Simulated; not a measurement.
# Be5Pd, a composed functional: a self-consistent calculation at fixed positions

Program: an electronic-structure code (development build), plane waves with its own PAW datasets. The cell is a known structure type with other elements put in, at an estimated volume. It was generated, and needn't be a real material.

## Input

Lengths are in Å, energies in eV and positions fractional. Keys for the starting density, mixing and convergence are left out.

```yaml
crystal:
  lattice:
    - [0.0, 2.96491367, 2.96491367]
    - [2.96491367, 0.0, 2.96491367]
    - [2.96491367, 2.96491367, 0.0]
  atoms:
    - { symbol: Be, position: [0.625, 0.625, 0.625] }
    - { symbol: Be, position: [0.125, 0.625, 0.625] }
    - { symbol: Be, position: [0.625, 0.625, 0.125] }
    - { symbol: Be, position: [0.625, 0.125, 0.625] }
    - { symbol: Pd, position: [0.0, 0.0, 0.0] }
    - { symbol: Be, position: [0.25, 0.25, 0.25] }
kpoints:
  mp_grid: { grid: [3, 3, 3], shift: [0, 0, 0] }
magnetization:
  spin_polarized: false
scf:
  occupations: { method: cold, width: 0.0478 }
hamiltonian:
  pseudopotentials: { kind: paw }
  xc:
    exchange: pbe
    correlation: pbe
    exx: { coeff: 0.412, omega: 0.333 }
basis:
  ecutwfc: 420
```

## Result

The hybrid ran on the mesh above. Its free energy and density were then corrected to a 5×5×5 mesh, by adding the change that a PBE run showed between the two meshes.

- Free energy: -7443.6455 eV per cell, -1240.6076 eV per atom (its zero depends on the PAW datasets)
- Valence electrons: 28
- k-points at the start of the run: 4
- Spin: not polarised

Electrons near each atom are the smooth valence density's integral over a sphere (radii in Å: Be 1.31, Pd 1.40). The spheres may overlap, only waves up to 11 Å⁻¹ are summed, and the values aren't ionic charges.

| Atom | Electrons |
|---|---|
| Be 1 | 2.57 |
| Be 2 | 2.57 |
| Be 3 | 2.57 |
| Be 4 | 2.57 |
| Pd 5 | 17.76 |
| Be 6 | 1.98 |

Long-wave Fourier components of the smooth valence density, as its integral over the cell times exp(-iG·r), in electrons:

| h k l | d, Å | Re | Im |
|---|---|---|---|
| 0 0 1 | 3.424 | 11.6 | 0.44 |
| 0 1 0 | 3.424 | 11.6 | 0.44 |
| 1 0 0 | 3.424 | 11.6 | 0.44 |
| 1 1 1 | 3.424 | 11.6 | -0.44 |
| 0 1 1 | 2.965 | 11.0 | 0.00 |
| 1 0 1 | 2.965 | 11.0 | 0.00 |
| 1 1 0 | 2.965 | 11.0 | 0.00 |
| 0 1 -1 | 2.096 | 7.98 | 0.00 |
| 1 0 -1 | 2.096 | 7.98 | 0.00 |
| 1 1 2 | 2.096 | 7.98 | 0.00 |
| 1 2 1 | 2.096 | 7.98 | 0.00 |
| 1 -1 0 | 2.096 | 7.98 | 0.00 |
| 2 1 1 | 2.096 | 7.98 | 0.00 |
| 0 1 2 | 1.788 | 5.97 | -0.09 |

This state isn't known to be the ground state.
